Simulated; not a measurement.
# O8As2Cl2Sn4, r2SCAN: a self-consistent calculation at fixed positions

Program: an electronic-structure code (development build), plane waves with its own PAW datasets. The cell is a known structure type with other elements put in, at an estimated volume. It was generated, and needn't be a real material.

## Input

Lengths are in Å, energies in eV and positions fractional. Keys for the starting density, mixing and convergence are left out.

```yaml
crystal:
  lattice:
    - [-13.70266, 0.0, 0.0]
    - [0.0, 0.0, 4.804039]
    - [0.0, 4.395088, 2.40202]
  atoms:
    - { symbol: O, position: [0.838, 0.296, 0.6] }
    - { symbol: O, position: [0.162, 0.896, 0.4] }
    - { symbol: O, position: [0.662, 0.296, 0.6] }
    - { symbol: O, position: [0.338, 0.896, 0.4] }
    - { symbol: O, position: [0.75, 0.945, 0.074] }
    - { symbol: O, position: [0.25, 0.019, 0.926] }
    - { symbol: As, position: [0.75, 0.043, 0.73] }
    - { symbol: As, position: [0.25, 0.773, 0.27] }
    - { symbol: Cl, position: [0.0, 0.5, 0.0] }
    - { symbol: Cl, position: [0.5, 0.5, 0.0] }
    - { symbol: O, position: [0.75, 0.767, 0.652] }
    - { symbol: O, position: [0.25, 0.419, 0.348] }
    - { symbol: Sn, position: [0.8864, 0.8089, 0.3822] }
    - { symbol: Sn, position: [0.1136, 0.1911, 0.6178] }
    - { symbol: Sn, position: [0.6136, 0.8089, 0.3822] }
    - { symbol: Sn, position: [0.3864, 0.1911, 0.6178] }
kpoints:
  mp_grid: { grid: [2, 4, 4], shift: [0.5, 0.0, 0.5] }
magnetization:
  spin_polarized: false
scf:
  occupations: { method: gaussian, width: 0.0106 }
  lower_state_search: "off"
hamiltonian:
  pseudopotentials: { kind: paw }
  xc: r2scan
basis:
  ecutwfc: 500
```

## Result

- Free energy: -40595.0230 eV per cell, -2537.1889 eV per atom (its zero depends on the PAW datasets)
- Energy extrapolated to zero smearing: -40595.0230 eV per cell
- Valence electrons: 148
- k-points at the start of the run: 6
- Spin: not polarised

Electrons near each atom are the smooth valence density's integral over a sphere (radii in Å: O 0.95, As 1.40, Cl 1.28, Sn 1.40). The spheres may overlap, only waves up to 11 Å⁻¹ are summed, and the values aren't ionic charges.

| Atom | Electrons |
|---|---|
| O 1 | 5.91 |
| O 2 | 5.91 |
| O 3 | 5.91 |
| O 4 | 5.91 |
| O 5 | 6.02 |
| O 6 | 6.02 |
| As 7 | 18.71 |
| As 8 | 18.71 |
| Cl 9 | 6.18 |
| Cl 10 | 6.18 |
| O 11 | 6.02 |
| O 12 | 6.02 |
| Sn 13 | 11.97 |
| Sn 14 | 11.97 |
| Sn 15 | 11.97 |
| Sn 16 | 11.97 |

Long-wave Fourier components of the smooth valence density, as its integral over the cell times exp(-iG·r), in electrons:

| h k l | d, Å | Re | Im |
|---|---|---|---|
| 2 0 0 | 6.851 | -40.5 | 0.00 |
| 0 0 1 | 4.395 | -37.1 | 0.00 |
| 0 1 1 | 4.215 | 29.0 | 8.26 |
| 0 1 0 | 4.215 | 29.0 | 8.26 |
| 1 0 1 | 4.185 | -19.6 | 0.00 |
| 1 0 -1 | 4.185 | 19.6 | 0.00 |
| 1 1 0 | 4.029 | -5.65 | 4.48 |
| 1 1 1 | 4.029 | 5.65 | -4.48 |
| 1 -1 0 | 4.029 | 5.65 | 4.48 |
| 1 -1 -1 | 4.029 | -5.65 | -4.48 |
| 2 0 1 | 3.699 | 11.8 | 0.00 |
| 2 0 -1 | 3.699 | 11.8 | 0.00 |
| 2 1 1 | 3.590 | -26.8 | -9.81 |
| 2 -1 -1 | 3.590 | -26.8 | 9.81 |

This state isn't known to be the ground state.
